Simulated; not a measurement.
# YRu2Si2, r2SCAN with spin-orbit coupling: a self-consistent calculation at fixed positions

Program: an electronic-structure code (development build), plane waves with its own PAW datasets. The cell is a known structure type with other elements put in, then strained and with its atoms displaced. It was generated, and needn't be a real material.

## Input

Lengths are in Å, energies in eV and positions fractional. Keys for the starting density, mixing and convergence are left out.

```yaml
crystal:
  lattice:
    - [-0.053644, 4.187952, -0.05292]
    - [4.216515, -0.053644, 0.176834]
    - [1.874241, 2.12916, -4.756326]
  atoms:
    - { symbol: "Y", position: [0.99066, 0.984451, 0.003119] }
    - { symbol: Ru, position: [0.745273, 0.303315, 0.459685], spin: 2, spin_axis: [0.33844, 0.38447, -0.85886] }
    - { symbol: Ru, position: [0.253968, 0.746308, 0.524596], spin: 2, spin_axis: [0.33844, 0.38447, -0.85886] }
    - { symbol: Si, position: [0.368798, 0.385975, 0.239673] }
    - { symbol: Si, position: [0.612071, 0.556906, 0.75065] }
kpoints:
  mp_grid: { grid: [5, 5, 4], shift: [0.0, 0.5, 0.0] }
magnetization:
  noncollinear: true
  spin_orbit: true
scf:
  occupations: { method: methfessel_paxton, width: 0.0238 }
hamiltonian:
  pseudopotentials: { kind: paw_fr }
  xc: r2scan
basis:
  ecutwfc: 500
```

## Result

- Free energy: -16904.5004 eV per cell, -3380.9001 eV per atom (its zero depends on the PAW datasets)
- Energy extrapolated to zero smearing: -16904.5003 eV per cell
- Valence electrons: 51
- k-points at the start of the run: 100
- Spin: spinor wavefunctions, with every site's spin moment under 0.01 μB

Electrons near each atom are the smooth valence density's integral over a sphere (radii in Å: Y 1.40, Ru 1.40, Si 1.40). The spheres may overlap, only waves up to 11 Å⁻¹ are summed, and the values aren't ionic charges.

| Atom | Electrons |
|---|---|
| Y 1 | 8.82 |
| Ru 2 | 15.59 |
| Ru 3 | 15.37 |
| Si 4 | 3.95 |
| Si 5 | 4.23 |

Long-wave Fourier components of the smooth valence density, as its integral over the cell times exp(-iG·r), in electrons:

| h k l | d, Å | Re | Im |
|---|---|---|---|
| 0 0 1 | 4.804 | -17.6 | -1.40 |
| 0 1 0 | 3.977 | -0.77 | 0.74 |
| 1 0 1 | 3.872 | 9.45 | 0.27 |
| 1 0 0 | 3.804 | 3.34 | 0.25 |
| 0 1 1 | 3.738 | 4.05 | 0.19 |
| 1 -1 0 | 3.002 | -11.4 | -3.52 |
| 1 1 1 | 2.932 | -11.9 | 3.27 |
| 0 1 -1 | 2.658 | 11.4 | -0.70 |
| 1 -1 1 | 2.640 | 20.0 | 2.92 |
| 1 0 2 | 2.574 | -1.78 | -0.48 |
| 1 1 0 | 2.551 | 20.4 | -1.74 |
| 1 0 -1 | 2.515 | 2.08 | 0.45 |
| 1 -1 -1 | 2.462 | 19.3 | 1.69 |
| 1 1 2 | 2.457 | 18.8 | -0.46 |

This state isn't known to be the ground state.
